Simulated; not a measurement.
# I2Zn2Ce2Si2Os2, PBE: a self-consistent calculation at fixed positions

Program: an electronic-structure code (development build), plane waves with its own PAW datasets. The cell is a stack of two films. It was generated, and needn't be a real material.

## Input

Lengths are in Å, energies in eV and positions fractional. Keys for the starting density, mixing and convergence are left out.

```yaml
crystal:
  lattice:
    - [4.155454, 0.048287, -0.040249]
    - [-0.058046, -4.996842, -0.056983]
    - [-0.126069, 0.148476, 12.826227]
  atoms:
    - { symbol: I, position: [0.160108, 0.533111, 0.11939] }
    - { symbol: I, position: [0.182339, 0.035219, 0.37693] }
    - { symbol: Zn, position: [0.685294, 0.991454, 0.115372] }
    - { symbol: Zn, position: [0.645587, 0.544917, 0.368373] }
    - { symbol: Ce, position: [0.746497, 0.035124, 0.789506] }
    - { symbol: Ce, position: [0.202108, 0.592953, 0.615807] }
    - { symbol: Si, position: [0.75873, 0.062854, 0.580454] }
    - { symbol: Si, position: [0.292162, 0.558484, 0.865875] }
    - { symbol: Os, position: [0.79266, 0.554519, 0.951917] }
    - { symbol: Os, position: [0.259473, 0.075678, 0.946097] }
kpoints:
  mp_grid: { grid: [4, 4, 2], shift: [0.0, 0.0, 0.5] }
magnetization:
  spin_polarized: false
scf:
  occupations: { method: fermi_dirac }
  lower_state_search: "off"
hamiltonian:
  pseudopotentials: { kind: paw }
  xc: pbe
basis:
  ecutwfc: 420
```

## Result

- Free energy: -58853.0765 eV per cell, -5885.3076 eV per atom (its zero depends on the PAW datasets)
- Energy extrapolated to zero smearing: -58852.8215 eV per cell
- Valence electrons: 122
- k-points at the start of the run: 16
- Spin: not polarised

Electrons near each atom are the smooth valence density's integral over a sphere (radii in Å: I 1.40, Zn 1.40, Ce 1.40, Si 1.40, Os 1.40). The spheres may overlap, only waves up to 11 Å⁻¹ are summed, and the values aren't ionic charges.

| Atom | Electrons |
|---|---|
| I 1 | 15.07 |
| I 2 | 15.00 |
| Zn 3 | 10.87 |
| Zn 4 | 10.85 |
| Ce 5 | 9.43 |
| Ce 6 | 9.23 |
| Si 7 | 3.09 |
| Si 8 | 3.69 |
| Os 9 | 14.84 |
| Os 10 | 14.58 |

Long-wave Fourier components of the smooth valence density, as its integral over the cell times exp(-iG·r), in electrons:

| h k l | d, Å | Re | Im |
|---|---|---|---|
| 0 0 1 | 12.822 | 24.0 | -6.24 |
| 0 0 2 | 6.411 | 18.3 | 12.6 |
| 0 1 0 | 4.995 | 1.05 | 4.26 |
| 0 1 -1 | 4.691 | -3.81 | -4.00 |
| 0 1 1 | 4.618 | -0.69 | 1.98 |
| 0 0 3 | 4.274 | 13.9 | -9.78 |
| 1 0 0 | 4.154 | 6.04 | -5.34 |
| 0 1 -2 | 3.985 | -12.0 | -10.7 |
| 1 0 -1 | 3.975 | 7.47 | 4.80 |
| 1 0 1 | 3.929 | -2.17 | 5.31 |
| 0 1 2 | 3.896 | 2.42 | 10.9 |
| 1 0 -2 | 3.518 | 5.41 | -0.51 |
| 1 0 2 | 3.455 | 0.05 | -9.12 |
| 0 1 -3 | 3.285 | -3.95 | 8.49 |

This state isn't known to be the ground state.
